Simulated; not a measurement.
# Te4Ti4ZrB2, r2SCAN: a self-consistent calculation at fixed positions

Program: an electronic-structure code (development build), plane waves with its own PAW datasets. The cell is a stack of two films. It was generated, and needn't be a real material.

## Input

Lengths are in Å, energies in eV and positions fractional. Keys for the starting density, mixing and convergence are left out.

```yaml
crystal:
  lattice:
    - [3.194858, 0.002154, -0.041166]
    - [0.002276, 3.47684, 0.023002]
    - [-0.274472, 0.145144, 21.853072]
  atoms:
    - { symbol: Te, position: [0.977958, 0.24129, 0.152031] }
    - { symbol: Te, position: [0.991864, 0.207883, 0.358315] }
    - { symbol: Te, position: [0.945538, 0.310372, 0.558668] }
    - { symbol: Te, position: [0.059561, 0.232945, 0.773783] }
    - { symbol: Ti, position: [0.47675, 0.777385, 0.038212] }
    - { symbol: Ti, position: [0.547952, 0.841606, 0.272155] }
    - { symbol: Ti, position: [0.404312, 0.732164, 0.462268] }
    - { symbol: Ti, position: [0.540555, 0.700356, 0.665191] }
    - { symbol: Zr, position: [0.625893, 0.894328, 0.917446] }
    - { symbol: B, position: [0.054702, 0.337629, 0.955714] }
    - { symbol: B, position: [0.083624, 0.353745, 0.862479] }
kpoints:
  mp_grid: { grid: [6, 5, 1], shift: [0.5, 0.0, 0.5] }
magnetization:
  spin_polarized: false
scf:
  occupations: { method: fermi_dirac, width: 0.0138 }
  lower_state_search: "off"
hamiltonian:
  pseudopotentials: { kind: paw }
  xc: r2scan
basis:
  ecutwfc: 500
```

## Result

- Free energy: -42500.4965 eV per cell, -3863.6815 eV per atom (its zero depends on the PAW datasets)
- Energy extrapolated to zero smearing: -42500.4907 eV per cell
- Valence electrons: 130
- k-points at the start of the run: 15
- Spin: not polarised

Electrons near each atom are the smooth valence density's integral over a sphere (radii in Å: Te 1.40, Ti 1.40, Zr 1.40, B 1.15). The spheres may overlap, only waves up to 11 Å⁻¹ are summed, and the values aren't ionic charges.

| Atom | Electrons |
|---|---|
| Te 1 | 14.01 |
| Te 2 | 14.20 |
| Te 3 | 14.11 |
| Te 4 | 14.25 |
| Ti 5 | 10.53 |
| Ti 6 | 10.60 |
| Ti 7 | 10.52 |
| Ti 8 | 10.45 |
| Zr 9 | 10.23 |
| B 10 | 2.66 |
| B 11 | 2.88 |

Long-wave Fourier components of the smooth valence density, as its integral over the cell times exp(-iG·r), in electrons:

| h k l | d, Å | Re | Im |
|---|---|---|---|
| 0 0 1 | 21.846 | -5.85 | -2.07 |
| 0 0 2 | 10.923 | -0.01 | 1.90 |
| 0 0 3 | 7.282 | 1.16 | -0.68 |
| 0 0 4 | 5.462 | -1.18 | -4.94 |
| 0 0 5 | 4.369 | -2.39 | 16.7 |
| 0 0 6 | 3.641 | 1.05 | 3.91 |
| 0 1 0 | 3.477 | 6.49 | -9.15 |
| 0 1 1 | 3.441 | 8.99 | -3.37 |
| 0 1 -1 | 3.426 | 7.86 | 12.3 |
| 0 1 2 | 3.326 | -5.17 | 23.5 |
| 0 1 -2 | 3.300 | -4.79 | 2.76 |
| 1 0 0 | 3.194 | 8.50 | 3.60 |
| 1 0 -1 | 3.172 | -7.73 | 1.52 |
| 0 1 3 | 3.154 | -1.69 | 20.9 |

This state isn't known to be the ground state.
